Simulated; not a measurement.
# Cr2Ni2, a composed functional: a self-consistent calculation at fixed positions

Program: an electronic-structure code (development build), plane waves with its own PAW datasets. The cell is a known structure type with other elements put in, at an estimated volume. It was generated, and needn't be a real material.

## Input

Lengths are in Å, energies in eV and positions fractional. Keys for the starting density, mixing and convergence are left out.

```yaml
crystal:
  lattice:
    - [1.693434, 2.617165, 0.0]
    - [1.693434, -2.617165, 0.0]
    - [1.083833, 0.0, -5.280034]
  atoms:
    - { symbol: Cr, position: [0.0, 0.0, 0.0] }
    - { symbol: Cr, position: [0.0, 0.0, 0.5] }
    - { symbol: Ni, position: [0.32, 0.68, 0.75] }
    - { symbol: Ni, position: [0.68, 0.32, 0.25] }
kpoints:
  mp_grid: { grid: [6, 6, 4], shift: [0.5, 0.5, 0.0] }
magnetization:
  spin_polarized: false
scf:
  occupations: { method: gaussian, width: 0.0244 }
  lower_state_search: "off"
hamiltonian:
  pseudopotentials: { kind: paw }
  xc: { exchange: pbe, correlation: vwn5 }
basis:
  ecutwfc: 420
```

## Result

- Free energy: -18542.8805 eV per cell, -4635.7201 eV per atom (its zero depends on the PAW datasets)
- Energy extrapolated to zero smearing: -18542.8792 eV per cell
- Valence electrons: 64
- k-points at the start of the run: 45
- Spin: not polarised

Electrons near each atom are the smooth valence density's integral over a sphere (radii in Å: Cr 1.40, Ni 1.38). The spheres may overlap, only waves up to 11 Å⁻¹ are summed, and the values aren't ionic charges.

| Atom | Electrons |
|---|---|
| Cr 1 | 14.24 |
| Cr 2 | 14.24 |
| Ni 3 | 18.49 |
| Ni 4 | 18.49 |

Long-wave Fourier components of the smooth valence density, as its integral over the cell times exp(-iG·r), in electrons:

| h k l | d, Å | Re | Im |
|---|---|---|---|
| 0 1 0 | 2.802 | 6.76 | 0.00 |
| 1 0 0 | 2.802 | 6.76 | 0.00 |
| 0 1 1 | 2.670 | -23.2 | 0.00 |
| 1 0 1 | 2.670 | 23.2 | 0.00 |
| 0 0 2 | 2.640 | -8.34 | 0.00 |
| 1 -1 0 | 2.617 | 0.85 | 0.00 |
| 1 -1 1 | 2.345 | -18.2 | 0.00 |
| 1 -1 -1 | 2.345 | 18.2 | 0.00 |
| 0 1 -1 | 2.318 | 21.2 | 0.00 |
| 1 0 -1 | 2.318 | -21.2 | 0.00 |
| 0 1 2 | 2.109 | 23.3 | 0.00 |
| 1 0 2 | 2.109 | 23.3 | 0.00 |
| 1 -1 2 | 1.859 | 24.6 | 0.00 |
| 1 -1 -2 | 1.859 | 24.6 | 0.00 |

This state isn't known to be the ground state.
